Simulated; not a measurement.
# O8Lu2V2, PBEsol: a self-consistent calculation at fixed positions

Program: an electronic-structure code (development build), plane waves with its own PAW datasets. The cell matches entry 1527817 of the Crystallography Open Database, at 1.000 times its volume per atom.

## Input

Lengths are in Å, energies in eV and positions fractional. Keys for the starting density, mixing and convergence are left out.

```yaml
crystal:
  lattice:
    - [-3.505, 3.505, 3.095]
    - [3.505, -3.505, 3.095]
    - [3.505, 3.505, -3.095]
  atoms:
    - { symbol: O, position: [0.54, 0.35, 0.19] }
    - { symbol: O, position: [0.1, 0.41, 0.31] }
    - { symbol: O, position: [0.16, 0.35, 0.81] }
    - { symbol: O, position: [0.1, 0.79, 0.69] }
    - { symbol: O, position: [0.21, 0.9, 0.31] }
    - { symbol: O, position: [0.65, 0.46, 0.81] }
    - { symbol: O, position: [0.59, 0.9, 0.69] }
    - { symbol: O, position: [0.65, 0.84, 0.19] }
    - { symbol: Lu, position: [0.0, 0.0, 0.0] }
    - { symbol: Lu, position: [0.75, 0.25, 0.5] }
    - { symbol: V, position: [0.5, 0.5, 0.0] }
    - { symbol: V, position: [0.25, 0.75, 0.5] }
kpoints:
  mp_grid: { grid: [4, 4, 4], shift: [0.0, 0.0, 0.0] }
magnetization:
  spin_polarized: false
scf:
  occupations: { method: cold, width: 0.045 }
  lower_state_search: "off"
hamiltonian:
  pseudopotentials: { kind: paw }
  xc: pbesol
total_charge: 2
basis:
  ecutwfc: 420
```

## Result

- Free energy: -39509.5863 eV per cell, -3292.4655 eV per atom (its zero depends on the PAW datasets)
- Energy extrapolated to zero smearing: -39509.5863 eV per cell
- Valence electrons: 122
- k-points at the start of the run: 13
- Spin: not polarised

Electrons near each atom are the smooth valence density's integral over a sphere (radii in Å: O 0.95, Lu 1.40, V 1.40). The spheres may overlap, only waves up to 11 Å⁻¹ are summed, and the values aren't ionic charges.

| Atom | Electrons |
|---|---|
| O 1 | 5.71 |
| O 2 | 5.71 |
| O 3 | 5.71 |
| O 4 | 5.71 |
| O 5 | 5.71 |
| O 6 | 5.71 |
| O 7 | 5.71 |
| O 8 | 5.71 |
| Lu 9 | 22.75 |
| Lu 10 | 22.75 |
| V 11 | 16.14 |
| V 12 | 16.14 |

Long-wave Fourier components of the smooth valence density, as its integral over the cell times exp(-iG·r), in electrons:

| h k l | d, Å | Re | Im |
|---|---|---|---|
| 0 1 0 | 4.640 | 7.22 | -7.22 |
| 0 1 -1 | 4.640 | 7.22 | 7.22 |
| 1 0 0 | 4.640 | 7.22 | 7.22 |
| 1 0 -1 | 4.640 | 7.22 | -7.22 |
| 1 -1 1 | 3.505 | 60.3 | 0.00 |
| 1 -1 -1 | 3.505 | 60.3 | 0.00 |
| 0 1 1 | 2.797 | 2.97 | 2.97 |
| 0 1 -2 | 2.797 | 2.97 | -2.97 |
| 1 0 1 | 2.797 | 2.97 | -2.97 |
| 1 0 -2 | 2.797 | 2.97 | 2.97 |
| 1 -2 0 | 2.797 | 2.97 | -2.97 |
| 1 -2 1 | 2.797 | 2.97 | 2.97 |
| 2 -1 0 | 2.797 | 2.97 | -2.97 |
| 2 -1 -1 | 2.797 | 2.97 | 2.97 |

This state isn't known to be the ground state.
